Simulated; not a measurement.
# Pb4Mg8, PBEsol: a self-consistent calculation at fixed positions

Program: an electronic-structure code (development build), plane waves with its own PAW datasets. The cell is strained, with displaced atoms. It was generated, and needn't be a real material.

## Input

Lengths are in Å, energies in eV and positions fractional. Keys for the starting density, mixing and convergence are left out.

```yaml
crystal:
  lattice:
    - [-6.621168, 3.282039, 3.490019]
    - [3.259068, -3.397647, 6.992613]
    - [3.44807, 3.56689, -0.009879]
  atoms:
    - { symbol: Pb, position: [0.99361, 0.999559, 0.005207] }
    - { symbol: Pb, position: [0.97224, 0.495542, 0.495372] }
    - { symbol: Pb, position: [0.507468, 0.755183, 0.254105] }
    - { symbol: Pb, position: [0.502384, 0.264468, 0.733477] }
    - { symbol: Mg, position: [0.150671, 0.180271, 0.590463] }
    - { symbol: Mg, position: [0.146583, 0.691777, 0.071126] }
    - { symbol: Mg, position: [0.626857, 0.955891, 0.797522] }
    - { symbol: Mg, position: [0.631132, 0.43523, 0.316043] }
    - { symbol: Mg, position: [0.380699, 0.552881, 0.697465] }
    - { symbol: Mg, position: [0.369931, 0.040726, 0.135631] }
    - { symbol: Mg, position: [0.891538, 0.320938, 0.916981] }
    - { symbol: Mg, position: [0.887952, 0.789429, 0.473343] }
kpoints:
  mp_grid: { grid: [3, 2, 4], shift: [0.0, 0.0, 0.0] }
magnetization:
  spin_polarized: false
scf:
  occupations: { method: fermi_dirac }
  lower_state_search: "off"
hamiltonian:
  pseudopotentials: { kind: paw }
  xc: pbesol
basis:
  ecutwfc: 420
```

## Result

- Free energy: -62316.1729 eV per cell, -5193.0144 eV per atom (its zero depends on the PAW datasets)
- Energy extrapolated to zero smearing: -62316.1319 eV per cell
- Valence electrons: 136
- k-points at the start of the run: 14
- Spin: not polarised

Electrons near each atom are the smooth valence density's integral over a sphere (radii in Å: Pb 1.40, Mg 1.40). The spheres may overlap, only waves up to 11 Å⁻¹ are summed, and the values aren't ionic charges.

| Atom | Electrons |
|---|---|
| Pb 1 | 12.23 |
| Pb 2 | 12.32 |
| Pb 3 | 12.26 |
| Pb 4 | 12.29 |
| Mg 5 | 8.84 |
| Mg 6 | 8.83 |
| Mg 7 | 8.83 |
| Mg 8 | 8.91 |
| Mg 9 | 8.83 |
| Mg 10 | 8.86 |
| Mg 11 | 8.85 |
| Mg 12 | 8.88 |

Long-wave Fourier components of the smooth valence density, as the integral over the cell of the density times exp(-iG·r), in electrons:

| h k l | d, Å | Re | Im |
|---|---|---|---|
| 0 1 0 | 8.354 | -1.24 | 0.15 |
| 1 0 0 | 7.788 | -0.79 | 0.78 |
| 1 -1 0 | 6.114 | -0.73 | -3.99 |
| 1 1 0 | 5.354 | 0.07 | -2.99 |
| 0 0 1 | 4.761 | -0.01 | 4.91 |
| 1 0 -1 | 4.688 | -0.05 | -5.54 |
| 0 1 -1 | 4.245 | -0.44 | -1.10 |
| 0 2 0 | 4.177 | 2.60 | 2.77 |
| 1 -1 -1 | 4.127 | -2.41 | 1.27 |
| 1 1 -1 | 4.051 | 40.3 | 0.40 |
| 0 1 1 | 4.036 | 44.3 | 0.62 |
| 1 -2 0 | 3.902 | 33.2 | 3.63 |
| 2 0 0 | 3.894 | 34.8 | 3.28 |
| 2 -1 0 | 3.723 | -0.24 | -4.76 |

This state isn't known to be the ground state.
